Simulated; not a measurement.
# Ag2Sn2Sr2, PBE: a self-consistent calculation at fixed positions

Program: an electronic-structure code (development build), plane waves with its own PAW datasets. The cell is a known structure type with other elements put in, at an estimated volume. It was generated, and needn't be a real material.

## Input

Lengths are in Å, energies in eV and positions fractional. Keys for the starting density, mixing and convergence are left out.

```yaml
crystal:
  lattice:
    - [2.339708, 4.05249, 0.0]
    - [-2.339708, 4.05249, 0.0]
    - [0.0, 0.0, 8.384035]
  atoms:
    - { symbol: Ag, position: [0.0, 0.0, 0.0] }
    - { symbol: Ag, position: [0.0, 0.0, 0.5] }
    - { symbol: Sn, position: [0.3333, 0.3334, 0.75] }
    - { symbol: Sn, position: [0.6666, 0.6667, 0.25] }
    - { symbol: Sr, position: [0.3333, 0.3334, 0.25] }
    - { symbol: Sr, position: [0.6666, 0.6667, 0.75] }
kpoints:
  mp_grid: { grid: [5, 5, 2], shift: [0.0, 0.0, 0.0] }
magnetization:
  spin_polarized: false
scf:
  occupations: { method: fermi_dirac }
  lower_state_search: "off"
hamiltonian:
  pseudopotentials: { kind: paw }
  xc: pbe
basis:
  ecutwfc: 420
```

## Result

- Free energy: -34314.5561 eV per cell, -5719.0927 eV per atom (its zero depends on the PAW datasets)
- Energy extrapolated to zero smearing: -34314.4752 eV per cell
- Valence electrons: 86
- k-points at the start of the run: 18
- Spin: not polarised

Electrons near each atom are the smooth valence density's integral over a sphere (radii in Å: Ag 1.40, Sn 1.40, Sr 1.40). The spheres may overlap, only waves up to 11 Å⁻¹ are summed, and the values aren't ionic charges.

| Atom | Electrons |
|---|---|
| Ag 1 | 17.93 |
| Ag 2 | 17.93 |
| Sn 3 | 12.42 |
| Sn 4 | 12.42 |
| Sr 5 | 8.34 |
| Sr 6 | 8.34 |

Long-wave Fourier components of the smooth valence density, as its integral over the cell times exp(-iG·r), in electrons:

| h k l | d, Å | Re | Im |
|---|---|---|---|
| 0 0 2 | 4.192 | -3.10 | 0.00 |
| 0 1 0 | 4.053 | 13.8 | 0.01 |
| 1 0 0 | 4.053 | 13.8 | -0.01 |
| 1 1 0 | 4.053 | 13.8 | 0.00 |
| 0 1 1 | 3.649 | 6.63 | 0.00 |
| 0 1 -1 | 3.649 | -6.63 | 0.00 |
| 1 0 1 | 3.649 | 6.63 | 0.00 |
| 1 0 -1 | 3.649 | -6.63 | 0.00 |
| 1 1 1 | 3.649 | -6.63 | 0.00 |
| 1 1 -1 | 3.649 | 6.63 | 0.00 |
| 0 1 2 | 2.914 | 37.1 | 0.00 |
| 0 1 -2 | 2.914 | 37.1 | 0.00 |
| 1 0 2 | 2.914 | 37.1 | 0.00 |
| 1 0 -2 | 2.914 | 37.1 | 0.00 |

This state isn't known to be the ground state.
